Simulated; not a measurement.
# RhNb, r2SCAN: a self-consistent calculation at fixed positions

Program: an electronic-structure code (development build), plane waves with its own PAW datasets. The cell matches entry 2310202 of the Crystallography Open Database, at 1.043 times its volume per atom.

## Input

Lengths are in Å, energies in eV and positions fractional. Keys for the starting density, mixing and convergence are left out.

```yaml
crystal:
  lattice:
    - [2.88183263, 0.0, 0.0]
    - [0.0, 2.88183263, 0.0]
    - [0.0, 0.0, 3.86238582]
  atoms:
    - { symbol: Rh, position: [0.5, 0.5, 0.5] }
    - { symbol: Nb, position: [0.0, 0.0, 0.0] }
kpoints:
  mp_grid: { grid: [6, 6, 5], shift: [0.0, 0.0, 0.5] }
magnetization:
  spin_polarized: false
scf:
  occupations: { method: fermi_dirac, width: 0.0255 }
  lower_state_search: "off"
hamiltonian:
  pseudopotentials: { kind: paw }
  xc: r2scan
basis:
  ecutwfc: 500
```

## Result

- Free energy: -10979.8024 eV per cell, -5489.9012 eV per atom (its zero depends on the PAW datasets)
- Energy extrapolated to zero smearing: -10979.8008 eV per cell
- Valence electrons: 30
- k-points at the start of the run: 30
- Spin: not polarised

Electrons near each atom are the smooth valence density's integral over a sphere (radii in Å: Rh 1.40, Nb 1.40). The spheres may overlap, only waves up to 11 Å⁻¹ are summed, and the values aren't ionic charges.

| Atom | Electrons |
|---|---|
| Rh 1 | 16.44 |
| Nb 2 | 11.38 |

Long-wave Fourier components of the smooth valence density, as its integral over the cell times exp(-iG·r), in electrons:

| h k l | d, Å | Re | Im |
|---|---|---|---|
| 0 0 1 | 3.862 | -4.18 | 0.00 |
| 0 1 0 | 2.882 | -3.95 | 0.00 |
| 1 0 0 | 2.882 | -3.95 | 0.00 |
| 0 1 1 | 2.310 | 12.8 | 0.00 |
| 0 1 -1 | 2.310 | 12.8 | 0.00 |
| 1 0 1 | 2.310 | 12.8 | 0.00 |
| 1 0 -1 | 2.310 | 12.8 | 0.00 |
| 1 1 0 | 2.038 | 10.6 | 0.00 |
| 1 -1 0 | 2.038 | 10.6 | 0.00 |
| 0 0 2 | 1.931 | 9.73 | 0.00 |
| 1 1 1 | 1.802 | -2.59 | 0.00 |
| 1 1 -1 | 1.802 | -2.59 | 0.00 |
| 1 -1 1 | 1.802 | -2.59 | 0.00 |
| 1 -1 -1 | 1.802 | -2.59 | 0.00 |

This state isn't known to be the ground state.
